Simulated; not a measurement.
# O6F4K6, BLYP: a self-consistent calculation at fixed positions

Program: an electronic-structure code (development build), plane waves with its own PAW datasets. The cell is a known structure type with other elements put in, then strained and with its atoms displaced. It was generated, and needn't be a real material.

## Input

Lengths are in Å, energies in eV and positions fractional. Keys for the starting density, mixing and convergence are left out.

```yaml
crystal:
  lattice:
    - [3.667784, 2.181617, 5.402867]
    - [-3.792156, 2.264281, 5.454896]
    - [0.009403, -4.379701, 5.402937]
  atoms:
    - { symbol: O, position: [0.921303, 0.752562, 0.577801] }
    - { symbol: O, position: [0.57824, 0.920179, 0.751702] }
    - { symbol: O, position: [0.749893, 0.577819, 0.922387] }
    - { symbol: O, position: [0.078256, 0.249127, 0.419974] }
    - { symbol: O, position: [0.421454, 0.075808, 0.254441] }
    - { symbol: O, position: [0.251767, 0.423312, 0.075272] }
    - { symbol: F, position: [0.998462, 0.999352, 0.002224] }
    - { symbol: F, position: [0.502489, 0.499969, 0.498625] }
    - { symbol: K, position: [0.316024, 0.754458, 0.182719] }
    - { symbol: K, position: [0.183759, 0.317172, 0.750644] }
    - { symbol: K, position: [0.758431, 0.178782, 0.317952] }
    - { symbol: K, position: [0.68395, 0.25834, 0.808739] }
    - { symbol: K, position: [0.813555, 0.680304, 0.253735] }
    - { symbol: K, position: [0.24979, 0.817604, 0.68194] }
    - { symbol: F, position: [0.750291, 0.74967, 0.74854] }
    - { symbol: F, position: [0.248583, 0.251304, 0.247949] }
kpoints:
  mp_grid: { grid: [3, 3, 3], shift: [0.0, 0.5, 0.0] }
magnetization:
  spin_polarized: false
scf:
  occupations: { method: fermi_dirac }
  lower_state_search: "off"
hamiltonian:
  pseudopotentials: { kind: paw }
  xc: blyp
basis:
  ecutwfc: 420
```

## Result

- Free energy: -15893.2422 eV per cell, -993.3276 eV per atom (its zero depends on the PAW datasets)
- Energy extrapolated to zero smearing: -15893.1059 eV per cell
- Valence electrons: 118
- k-points at the start of the run: 14
- Spin: not polarised

Electrons near each atom are the smooth valence density's integral over a sphere (radii in Å: O 0.95, F 0.96, K 1.40). The spheres may overlap, only waves up to 11 Å⁻¹ are summed, and the values aren't ionic charges.

| Atom | Electrons |
|---|---|
| O 1 | 5.97 |
| O 2 | 5.98 |
| O 3 | 5.87 |
| O 4 | 5.96 |
| O 5 | 5.92 |
| O 6 | 5.88 |
| F 7 | 6.70 |
| F 8 | 6.70 |
| K 9 | 7.88 |
| K 10 | 7.87 |
| K 11 | 7.88 |
| K 12 | 7.87 |
| K 13 | 7.87 |
| K 14 | 7.87 |
| F 15 | 7.69 |
| F 16 | 7.65 |

Long-wave Fourier components of the smooth valence density, as its integral over the cell times exp(-iG·r), in electrons:

| h k l | d, Å | Re | Im |
|---|---|---|---|
| 0 1 0 | 6.114 | -0.10 | 0.21 |
| 0 0 1 | 6.100 | -0.52 | -0.02 |
| 1 0 0 | 5.966 | 0.30 | 0.21 |
| 1 1 1 | 5.420 | -0.65 | 0.07 |
| 1 1 0 | 5.144 | -8.30 | -1.03 |
| 0 1 1 | 5.065 | -8.83 | -0.53 |
| 1 0 1 | 5.063 | -8.71 | -1.01 |
| 0 1 -1 | 3.827 | 12.4 | 0.69 |
| 1 0 -1 | 3.755 | 13.0 | -0.20 |
| 1 -1 0 | 3.729 | 13.3 | 0.05 |
| 1 2 1 | 3.480 | 32.1 | -0.62 |
| 1 1 2 | 3.449 | 32.0 | -0.13 |
| 2 1 1 | 3.424 | 31.6 | -0.42 |
| 1 1 -1 | 3.240 | 0.21 | -0.05 |

This state isn't known to be the ground state.
